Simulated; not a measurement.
# Th2N3, LDA with spin-orbit coupling: a self-consistent calculation at fixed positions

Program: an electronic-structure code (development build), plane waves with its own PAW datasets. The cell is strained, with displaced atoms. It was generated, and needn't be a real material.

## Input

Lengths are in Å, energies in eV and positions fractional. Keys for the starting density, mixing and convergence are left out.

```yaml
crystal:
  lattice:
    - [2.045193, 3.561408, -0.006231]
    - [-1.86313, 3.456294, -0.030325]
    - [0.038351, -0.033595, 5.969907]
  atoms:
    - { symbol: Th, position: [0.370797, 0.355464, 0.25696] }
    - { symbol: Th, position: [0.642885, 0.703132, 0.742645] }
    - { symbol: "N", position: [0.975619, 0.059088, 0.025331] }
    - { symbol: "N", position: [0.319271, 0.32237, 0.64768] }
    - { symbol: "N", position: [0.688636, 0.609948, 0.367385] }
kpoints:
  mp_grid: { grid: [5, 5, 3], shift: [0.0, 0.0, 0.5] }
magnetization:
  noncollinear: true
  spin_orbit: true
scf:
  occupations: { method: fermi_dirac }
hamiltonian:
  pseudopotentials: { kind: paw_fr }
  xc: lda
basis:
  ecutwfc: 420
```

## Result

- Free energy: -27012.5908 eV per cell, -5402.5182 eV per atom (its zero depends on the PAW datasets)
- Energy extrapolated to zero smearing: -27012.5301 eV per cell
- Valence electrons: 39
- k-points at the start of the run: 38
- Spin: spinor wavefunctions, with every site's spin moment under 0.01 μB

Electrons near each atom are the smooth valence density's integral over a sphere (radii in Å: Th 1.40, N 1.02). The spheres may overlap, only waves up to 11 Å⁻¹ are summed, and the values aren't ionic charges.

| Atom | Electrons |
|---|---|
| Th 1 | 8.78 |
| Th 2 | 8.78 |
| N 3 | 4.62 |
| N 4 | 4.96 |
| N 5 | 4.98 |

Long-wave Fourier components of the smooth valence density, as its integral over the cell times exp(-iG·r), in electrons:

| h k l | d, Å | Re | Im |
|---|---|---|---|
| 0 0 1 | 5.969 | -2.14 | -0.47 |
| 1 1 0 | 3.505 | -3.53 | -0.70 |
| 1 0 0 | 3.490 | -6.03 | 0.95 |
| 0 1 0 | 3.337 | -5.41 | -1.60 |
| 1 1 -1 | 3.038 | 3.18 | 3.13 |
| 1 0 1 | 3.021 | 4.59 | -0.27 |
| 1 1 1 | 3.008 | 7.87 | -3.34 |
| 1 0 -1 | 3.005 | 6.32 | 0.72 |
| 0 0 2 | 2.985 | -5.80 | -0.96 |
| 0 1 -1 | 2.933 | 8.60 | -2.35 |
| 0 1 1 | 2.892 | 3.48 | 0.57 |
| 1 1 -2 | 2.285 | 0.28 | -1.31 |
| 1 0 2 | 2.275 | 0.97 | 0.01 |
| 1 0 -2 | 2.262 | 9.33 | 1.39 |

This state isn't known to be the ground state.
